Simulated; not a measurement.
# TeK2Cl6, PBE: a self-consistent calculation at fixed positions

Program: an electronic-structure code (development build), plane waves with its own PAW datasets. The cell is strained, with displaced atoms. It was generated, and needn't be a real material.

## Input

Lengths are in Å, energies in eV and positions fractional. Keys for the starting density, mixing and convergence are left out.

```yaml
crystal:
  lattice:
    - [0.018104, 7.077525, -0.028305]
    - [7.159328, 0.018104, -0.106966]
    - [3.664353, 3.567829, -5.071793]
  atoms:
    - { symbol: Te, position: [0.993359, 0.989404, 0.007577] }
    - { symbol: K, position: [0.271243, 0.778145, 0.520098] }
    - { symbol: K, position: [0.771204, 0.249517, 0.514505] }
    - { symbol: Cl, position: [0.257548, 0.229113, 0.499421] }
    - { symbol: Cl, position: [0.745507, 0.715211, 0.508519] }
    - { symbol: Cl, position: [0.25065, 0.273553, 0.000183] }
    - { symbol: Cl, position: [0.251019, 0.715622, 0.017035] }
    - { symbol: Cl, position: [0.745515, 0.780339, 0.001468] }
    - { symbol: Cl, position: [0.763286, 0.230336, 0.0096] }
kpoints:
  mp_grid: { grid: [3, 3, 4], shift: [0.5, 0.0, 0.0] }
magnetization:
  spin_polarized: false
scf:
  occupations: { method: fermi_dirac }
  lower_state_search: "off"
hamiltonian:
  pseudopotentials: { kind: paw }
  xc: pbe
basis:
  ecutwfc: 420
```

## Result

- Free energy: -16543.1837 eV per cell, -1838.1315 eV per atom (its zero depends on the PAW datasets)
- Energy extrapolated to zero smearing: -16543.1837 eV per cell
- Valence electrons: 76
- k-points at the start of the run: 19
- Spin: not polarised

Electrons near each atom are the smooth valence density's integral over a sphere (radii in Å: Te 1.40, K 1.40, Cl 1.28). The spheres may overlap, only waves up to 11 Å⁻¹ are summed, and the values aren't ionic charges.

| Atom | Electrons |
|---|---|
| Te 1 | 13.98 |
| K 2 | 7.79 |
| K 3 | 7.79 |
| Cl 4 | 6.20 |
| Cl 5 | 6.21 |
| Cl 6 | 6.18 |
| Cl 7 | 6.19 |
| Cl 8 | 6.27 |
| Cl 9 | 6.26 |

Long-wave Fourier components of the smooth valence density, as its integral over the cell times exp(-iG·r), in electrons:

| h k l | d, Å | Re | Im |
|---|---|---|---|
| 0 1 1 | 5.905 | 12.0 | 0.51 |
| 1 0 1 | 5.799 | 13.7 | -0.37 |
| 1 0 0 | 5.756 | 13.0 | 0.30 |
| 0 1 0 | 5.740 | 13.7 | 0.51 |
| 1 1 1 | 5.045 | 10.6 | 9.08 |
| 1 -1 0 | 5.020 | 9.68 | 2.65 |
| 0 0 1 | 5.002 | 9.74 | 0.20 |
| 1 1 2 | 3.601 | 12.3 | -4.69 |
| 0 2 1 | 3.578 | 12.9 | 1.21 |
| 1 -1 -1 | 3.571 | 13.2 | 5.07 |
| 2 0 1 | 3.539 | 12.5 | -2.94 |
| 1 -1 1 | 3.516 | 13.4 | 3.27 |
| 1 1 0 | 3.505 | 12.9 | -0.40 |
| 1 2 2 | 3.075 | 10.9 | -0.10 |

This state isn't known to be the ground state.
